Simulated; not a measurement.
# Mg2O2, PBE: a self-consistent calculation at fixed positions

Program: an electronic-structure code (development build), plane waves with its own PAW datasets. The cell is strained, with displaced atoms. It was generated, and needn't be a real material.

## Input

Lengths are in Å, energies in eV and positions fractional. Keys for the starting density, mixing and convergence are left out.

```yaml
crystal:
  lattice:
    - [-2.112811, 0.008883, 2.1048]
    - [2.122947, -0.007447, 2.114937]
    - [-0.016329, 4.236425, 0.001436]
  atoms:
    - { symbol: Mg, position: [0.044026, 0.002246, 0.992889] }
    - { symbol: Mg, position: [0.479158, 0.443499, 0.561449] }
    - { symbol: O, position: [0.986015, 0.099904, 0.505479] }
    - { symbol: O, position: [0.512697, 0.447911, 0.989699] }
kpoints:
  mp_grid: { grid: [6, 6, 4], shift: [0.5, 0.0, 0.0] }
magnetization:
  spin_polarized: false
scf:
  occupations: { method: fermi_dirac }
  lower_state_search: "off"
hamiltonian:
  pseudopotentials: { kind: paw }
  xc: pbe
basis:
  ecutwfc: 420
```

## Result

- Free energy: -4986.8387 eV per cell, -1246.7097 eV per atom (its zero depends on the PAW datasets)
- Energy extrapolated to zero smearing: -4986.8387 eV per cell
- Valence electrons: 32
- k-points at the start of the run: 72
- Spin: not polarised

Electrons near each atom are the smooth valence density's integral over a sphere (radii in Å: Mg 1.40, O 0.95). The spheres may overlap, only waves up to 11 Å⁻¹ are summed, and the values aren't ionic charges.

| Atom | Electrons |
|---|---|
| Mg 1 | 9.79 |
| Mg 2 | 10.65 |
| O 3 | 5.84 |
| O 4 | 5.83 |

Long-wave Fourier components of the smooth valence density, as its integral over the cell times exp(-iG·r), in electrons:

| h k l | d, Å | Re | Im |
|---|---|---|---|
| 0 0 1 | 4.236 | 0.56 | 3.97 |
| 0 1 0 | 2.997 | -0.20 | -6.86 |
| 1 0 0 | 2.982 | -0.21 | -2.11 |
| 0 1 -1 | 2.452 | 4.19 | 5.21 |
| 1 0 1 | 2.445 | 4.73 | -3.30 |
| 0 1 1 | 2.441 | 6.26 | 0.92 |
| 1 0 -1 | 2.432 | 4.00 | 1.24 |
| 0 0 2 | 2.118 | 16.8 | -3.42 |
| 1 -1 0 | 2.118 | 17.2 | -2.01 |
| 1 1 0 | 2.110 | 17.0 | 0.19 |
| 1 -1 1 | 1.900 | 1.36 | -0.71 |
| 1 1 1 | 1.889 | 0.19 | 0.54 |
| 1 -1 -1 | 1.889 | 0.28 | -5.81 |
| 1 1 -1 | 1.888 | 1.99 | -4.23 |

This state isn't known to be the ground state.
